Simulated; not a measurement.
# Fe, a composed functional: a self-consistent calculation at fixed positions

Program: an electronic-structure code (development build), plane waves with its own PAW datasets. The system is an isolated atom, molecule or cluster in a periodic box.

## Input

Lengths are in Å, energies in eV and positions fractional. Keys for the starting density, mixing and convergence are left out.

```yaml
crystal:
  lattice:
    - [10.647675, 0.0, 0.0]
    - [0.0, 10.647675, 0.0]
    - [0.0, 0.0, 10.647675]
  atoms:
    - { symbol: Fe, position: [0.5, 0.5, 0.5], spin: 4.0 }
kpoints:
  mp_grid: { grid: [1, 1, 1], shift: [0.0, 0.0, 0.0] }
magnetization:
  spin_polarized: true
scf:
  occupations: { method: cold, width: 0.097 }
hamiltonian:
  pseudopotentials: { kind: paw }
  xc: { exchange: r2scan, correlation: pbe }
basis:
  ecutwfc: 500
```

## Result

- Free energy: -4480.4901 eV per cell, -4480.4901 eV per atom (its zero depends on the PAW datasets)
- Energy extrapolated to zero smearing: -4480.4901 eV per cell
- Valence electrons: 16
- k-points at the start of the run: 1 (the crystal's symmetry wasn't imposed)
- Spin: collinear
- Total spin moment of the cell: about 4.0 μB

Electrons near each atom are the smooth valence density's integral over a sphere (radii in Å: Fe 1.40). The spheres may overlap, only waves up to 11 Å⁻¹ are summed, and the values aren't ionic charges. The spin moments are the program's own, from other spheres that don't overlap.

| Atom | Electrons | Spin moment, μB |
|---|---|---|
| Fe 1 | 14.70 | 4.00 |

Long-wave Fourier components of the smooth valence density, as its integral over the cell times exp(-iG·r), in electrons:

| h k l | d, Å | Re | Im |
|---|---|---|---|
| 0 0 1 | 10.648 | -15.4 | 0.00 |
| 0 1 0 | 10.648 | -15.5 | 0.00 |
| 1 0 0 | 10.648 | -15.4 | 0.00 |
| 0 1 1 | 7.529 | 14.9 | 0.00 |
| 0 1 -1 | 7.529 | 14.9 | 0.00 |
| 1 0 1 | 7.529 | 14.9 | 0.00 |
| 1 0 -1 | 7.529 | 14.9 | 0.00 |
| 1 1 0 | 7.529 | 14.9 | 0.00 |
| 1 -1 0 | 7.529 | 14.9 | 0.00 |
| 1 1 1 | 6.147 | -14.4 | 0.00 |
| 1 1 -1 | 6.147 | -14.4 | 0.00 |
| 1 -1 1 | 6.147 | -14.4 | 0.00 |
| 1 -1 -1 | 6.147 | -14.4 | 0.00 |
| 0 0 2 | 5.324 | 13.9 | 0.00 |

This state isn't known to be the ground state.
